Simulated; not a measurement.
# NiO2, a composed functional: a self-consistent calculation at fixed positions

Program: an electronic-structure code (development build), plane waves with its own PAW datasets. The cell matches entry 1522025 of the Crystallography Open Database, at 1.026 times its volume per atom.

## Input

Lengths are in Å, energies in eV and positions fractional. Keys for the starting density, mixing and convergence are left out.

```yaml
crystal:
  lattice:
    - [0.0, 2.837853, 0.0]
    - [2.458276, -1.418927, 0.0]
    - [-1.620887, 0.0, -4.563507]
  atoms:
    - { symbol: Ni, position: [0.0, 0.0, 0.0], spin: 2.0 }
    - { symbol: O, position: [0.262, 0.524, 0.769] }
    - { symbol: O, position: [0.738, 0.476, 0.231] }
kpoints:
  mp_grid: { grid: [7, 8, 4], shift: [0, 0, 0] }
magnetization:
  spin_polarized: true
scf:
  occupations: { method: fermi_dirac }
hamiltonian:
  pseudopotentials: { kind: paw }
  xc:
    exchange: pbe
    correlation: pbe
    exx: [{ coeff: 0.377, omega: 0.456 }, { coeff: 0.092 }]
basis:
  ecutwfc: 420
```

## Result

- Free energy: -6967.4045 eV per cell, -2322.4682 eV per atom (its zero depends on the PAW datasets)
- Energy extrapolated to zero smearing: -6967.4032 eV per cell
- Valence electrons: 30
- k-points at the start of the run: 114
- Spin: collinear
- Total spin moment of the cell: about 0.0 μB

Electrons near each atom are the smooth valence density's integral over a sphere (radii in Å: Ni 1.38, O 0.95). The spheres may overlap, only waves up to 11 Å⁻¹ are summed, and the values aren't ionic charges. The spin moments are the program's own, from other spheres that don't overlap.

| Atom | Electrons | Spin moment, μB |
|---|---|---|
| Ni 1 | 18.36 | 0.90 |
| O 2 | 5.55 | -0.45 |
| O 3 | 5.55 | -0.45 |

Long-wave Fourier components of the smooth valence density, as its integral over the cell times exp(-iG·r), in electrons:

| h k l | d, Å | Re | Im |
|---|---|---|---|
| 0 0 1 | 4.564 | 16.7 | 0.00 |
| 1 0 0 | 2.420 | 11.3 | 0.00 |
| 1 -1 0 | 2.420 | 11.3 | 0.00 |
| 0 1 -1 | 2.418 | 12.1 | 0.00 |
| 0 1 0 | 2.317 | 4.59 | 0.00 |
| 1 0 -1 | 2.312 | 4.51 | 0.00 |
| 1 -1 1 | 2.312 | 4.51 | 0.00 |
| 0 0 2 | 2.282 | 4.76 | 0.00 |
| 1 0 1 | 1.998 | 16.2 | 0.00 |
| 1 -1 -1 | 1.998 | 16.2 | 0.00 |
| 0 1 -2 | 1.993 | 16.2 | 0.00 |
| 0 1 1 | 1.833 | 8.25 | 0.00 |
| 1 0 -2 | 1.827 | 8.77 | 0.00 |
| 1 -1 2 | 1.827 | 8.77 | 0.00 |

This state isn't known to be the ground state.
